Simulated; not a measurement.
# Rh2La2In4, revPBE: a self-consistent calculation at fixed positions

Program: an electronic-structure code (development build), plane waves with its own PAW datasets. The cell matches entry 7222787 of the Crystallography Open Database, at 1.028 times its volume per atom.

## Input

Lengths are in Å, energies in eV and positions fractional. Keys for the starting density, mixing and convergence are left out.

```yaml
crystal:
  lattice:
    - [2.26162893, 5.17570904, 0.0]
    - [2.26162893, -5.17570904, 0.0]
    - [0.0, 0.0, -8.02419081]
  atoms:
    - { symbol: Rh, position: [0.78927, 0.21073, 0.75] }
    - { symbol: Rh, position: [0.21073, 0.78927, 0.25] }
    - { symbol: La, position: [0.06437, 0.93563, 0.75] }
    - { symbol: La, position: [0.93563, 0.06437, 0.25] }
    - { symbol: In, position: [0.35174, 0.64826, 0.94903] }
    - { symbol: In, position: [0.64826, 0.35174, 0.44903] }
    - { symbol: In, position: [0.64826, 0.35174, 0.05097] }
    - { symbol: In, position: [0.35174, 0.64826, 0.55097] }
kpoints:
  mp_grid: { grid: [4, 4, 3], shift: [0.5, 0.5, 0.0] }
magnetization:
  spin_polarized: false
scf:
  occupations: { method: fermi_dirac }
  lower_state_search: "off"
hamiltonian:
  pseudopotentials: { kind: paw }
  xc: revpbe
basis:
  ecutwfc: 420
```

## Result

- Free energy: -47750.7750 eV per cell, -5968.8469 eV per atom (its zero depends on the PAW datasets)
- Energy extrapolated to zero smearing: -47750.6964 eV per cell
- Valence electrons: 108
- k-points at the start of the run: 12
- Spin: not polarised

Electrons near each atom are the smooth valence density's integral over a sphere (radii in Å: Rh 1.40, La 1.40, In 1.40). The spheres may overlap, only waves up to 11 Å⁻¹ are summed, and the values aren't ionic charges.

| Atom | Electrons |
|---|---|
| Rh 1 | 16.28 |
| Rh 2 | 16.28 |
| La 3 | 8.25 |
| La 4 | 8.25 |
| In 5 | 11.54 |
| In 6 | 11.54 |
| In 7 | 11.54 |
| In 8 | 11.54 |

Long-wave Fourier components of the smooth valence density, as its integral over the cell times exp(-iG·r), in electrons:

| h k l | d, Å | Re | Im |
|---|---|---|---|
| 1 -1 0 | 5.176 | -27.4 | 0.00 |
| 1 -1 1 | 4.349 | -15.3 | 0.00 |
| 1 -1 -1 | 4.349 | 15.3 | 0.00 |
| 0 1 0 | 4.145 | -4.93 | 0.00 |
| 1 0 0 | 4.145 | -4.93 | 0.00 |
| 0 0 2 | 4.012 | -8.17 | 0.00 |
| 0 1 1 | 3.683 | 11.0 | 0.00 |
| 0 1 -1 | 3.683 | -11.0 | 0.00 |
| 1 0 1 | 3.683 | -11.0 | 0.00 |
| 1 0 -1 | 3.683 | 11.0 | 0.00 |
| 1 -1 2 | 3.171 | 6.49 | 0.00 |
| 1 -1 -2 | 3.171 | 6.49 | 0.00 |
| 0 1 2 | 2.883 | -25.9 | 0.00 |
| 0 1 -2 | 2.883 | -25.9 | 0.00 |

This state isn't known to be the ground state.
